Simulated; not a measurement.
# Y2O2Ca2, PBE with spin-orbit coupling: a self-consistent calculation at fixed positions

Program: an electronic-structure code (development build), plane waves with its own PAW datasets. The cell is a known structure type with other elements put in, at an estimated volume, with no exact symmetry. It was generated, and needn't be a real material.

## Input

Lengths are in Å, energies in eV and positions fractional. Keys for the starting density, mixing and convergence are left out.

```yaml
crystal:
  lattice:
    - [3.92477099, 0.03961284, -0.01538033]
    - [0.03961284, 4.00335452, 0.1057832]
    - [-0.02895299, 0.19912504, 7.47100421]
  atoms:
    - { symbol: "Y", position: [0.000328, 0.485559, 0.168969] }
    - { symbol: "Y", position: [0.499443, 0.012778, 0.837627] }
    - { symbol: O, position: [0.008167, 0.999815, 0.993035] }
    - { symbol: O, position: [0.465752, 0.509761, 0.001741] }
    - { symbol: Ca, position: [0.97044, 0.496305, 0.599324] }
    - { symbol: Ca, position: [0.524808, 0.000553, 0.35166] }
kpoints:
  mp_grid: { grid: [5, 5, 3], shift: [0.5, 0.5, 0.5] }
magnetization:
  noncollinear: true
  spin_orbit: true
scf:
  occupations: { method: fermi_dirac }
hamiltonian:
  pseudopotentials: { kind: paw_fr }
  xc: pbe
basis:
  ecutwfc: 420
```

## Result

- Free energy: -12470.3478 eV per cell, -2078.3913 eV per atom (its zero depends on the PAW datasets)
- Energy extrapolated to zero smearing: -12470.2709 eV per cell
- Valence electrons: 54
- k-points at the start of the run: 38
- Spin: spinor wavefunctions, with every site's spin moment under 0.01 μB

Electrons near each atom are the smooth valence density's integral over a sphere (radii in Å: Y 1.40, O 0.95, Ca 1.40). The spheres may overlap, only waves up to 11 Å⁻¹ are summed, and the values aren't ionic charges.

| Atom | Electrons |
|---|---|
| Y 1 | 9.04 |
| Y 2 | 8.99 |
| O 3 | 5.66 |
| O 4 | 5.66 |
| Ca 5 | 8.60 |
| Ca 6 | 8.66 |

Long-wave Fourier components of the smooth valence density, as its integral over the cell times exp(-iG·r), in electrons:

| h k l | d, Å | Re | Im |
|---|---|---|---|
| 0 0 1 | 7.463 | 8.48 | -1.97 |
| 0 1 0 | 3.998 | 0.03 | -0.99 |
| 1 0 0 | 3.924 | 0.06 | 0.87 |
| 0 0 2 | 3.732 | 4.15 | 0.73 |
| 0 1 1 | 3.605 | 1.57 | 2.25 |
| 1 0 -1 | 3.486 | -1.48 | -1.00 |
| 1 0 1 | 3.461 | -1.28 | -4.64 |
| 0 1 -1 | 3.449 | 1.53 | -2.28 |
| 1 1 0 | 2.829 | -11.4 | 0.14 |
| 0 1 2 | 2.803 | -2.98 | 19.6 |
| 1 -1 0 | 2.773 | -11.3 | 0.94 |
| 1 0 -2 | 2.716 | 2.67 | 16.3 |
| 1 0 2 | 2.693 | 2.95 | -18.2 |
| 1 1 1 | 2.674 | 11.2 | 2.07 |

This state isn't known to be the ground state.
